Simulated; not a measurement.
# GaH4, r2SCAN: a self-consistent calculation at fixed positions

Program: an electronic-structure code (development build), plane waves with its own PAW datasets. The system is an isolated atom, molecule or cluster in a periodic box.

## Input

Lengths are in Å, energies in eV and positions fractional. Keys for the starting density, mixing and convergence are left out.

```yaml
crystal:
  lattice:
    - [9.889164, 0.0, 0.0]
    - [0.0, 9.889164, 0.0]
    - [0.0, 0.0, 9.889164]
  atoms:
    - { symbol: Ga, position: [0.5, 0.5, 0.5], spin: 1.0 }
    - { symbol: H, position: [0.587223193, 0.587223193, 0.587223193] }
    - { symbol: H, position: [0.587223193, 0.412776807, 0.412776807] }
    - { symbol: H, position: [0.412776807, 0.587223193, 0.412776807] }
    - { symbol: H, position: [0.412776807, 0.412776807, 0.587223193] }
kpoints:
  mp_grid: { grid: [1, 1, 1], shift: [0.0, 0.0, 0.0] }
magnetization:
  spin_polarized: true
  initial_magnetization: 1
scf:
  occupations: { method: gaussian, width: 0.1347 }
hamiltonian:
  pseudopotentials: { kind: paw }
  xc: r2scan
basis:
  ecutwfc: 500
```

## Result

The moments were held by a constraint that the input above leaves out: spin_locking {"lock_magnetization": "hard"}.

- Free energy: -3849.7606 eV per cell, -769.9521 eV per atom (its zero depends on the PAW datasets)
- Energy extrapolated to zero smearing: -3849.7426 eV per cell
- Valence electrons: 17
- k-points at the start of the run: 1 (the crystal's symmetry wasn't imposed)
- Spin: collinear
- Total spin moment of the cell: about 1.0 μB

Electrons near each atom are the smooth valence density's integral over a sphere (radii in Å: Ga 1.40, H 0.66). The spheres may overlap, only waves up to 11 Å⁻¹ are summed, and the values aren't ionic charges. The spin moments are the program's own, from other spheres that don't overlap.

| Atom | Electrons | Spin moment, μB |
|---|---|---|
| Ga 1 | 12.83 | 0.03 |
| H 2 | 0.67 | 0.13 |
| H 3 | 0.67 | 0.13 |
| H 4 | 0.67 | 0.13 |
| H 5 | 0.67 | 0.13 |

Long-wave Fourier components of the smooth valence density, as its integral over the cell times exp(-iG·r), in electrons:

| h k l | d, Å | Re | Im |
|---|---|---|---|
| 0 0 1 | 9.889 | -15.7 | 0.00 |
| 0 1 0 | 9.889 | -15.7 | 0.00 |
| 1 0 0 | 9.889 | -15.8 | 0.00 |
| 0 1 1 | 6.993 | 14.6 | 0.00 |
| 0 1 -1 | 6.993 | 14.6 | 0.00 |
| 1 0 1 | 6.993 | 14.7 | 0.00 |
| 1 0 -1 | 6.993 | 14.7 | 0.00 |
| 1 1 0 | 6.993 | 14.7 | 0.00 |
| 1 -1 0 | 6.993 | 14.7 | 0.00 |
| 1 1 1 | 5.710 | -13.7 | -0.53 |
| 1 1 -1 | 5.710 | -13.7 | 0.53 |
| 1 -1 1 | 5.710 | -13.7 | 0.53 |
| 1 -1 -1 | 5.710 | -13.7 | -0.53 |
| 0 0 2 | 4.945 | 12.6 | 0.00 |
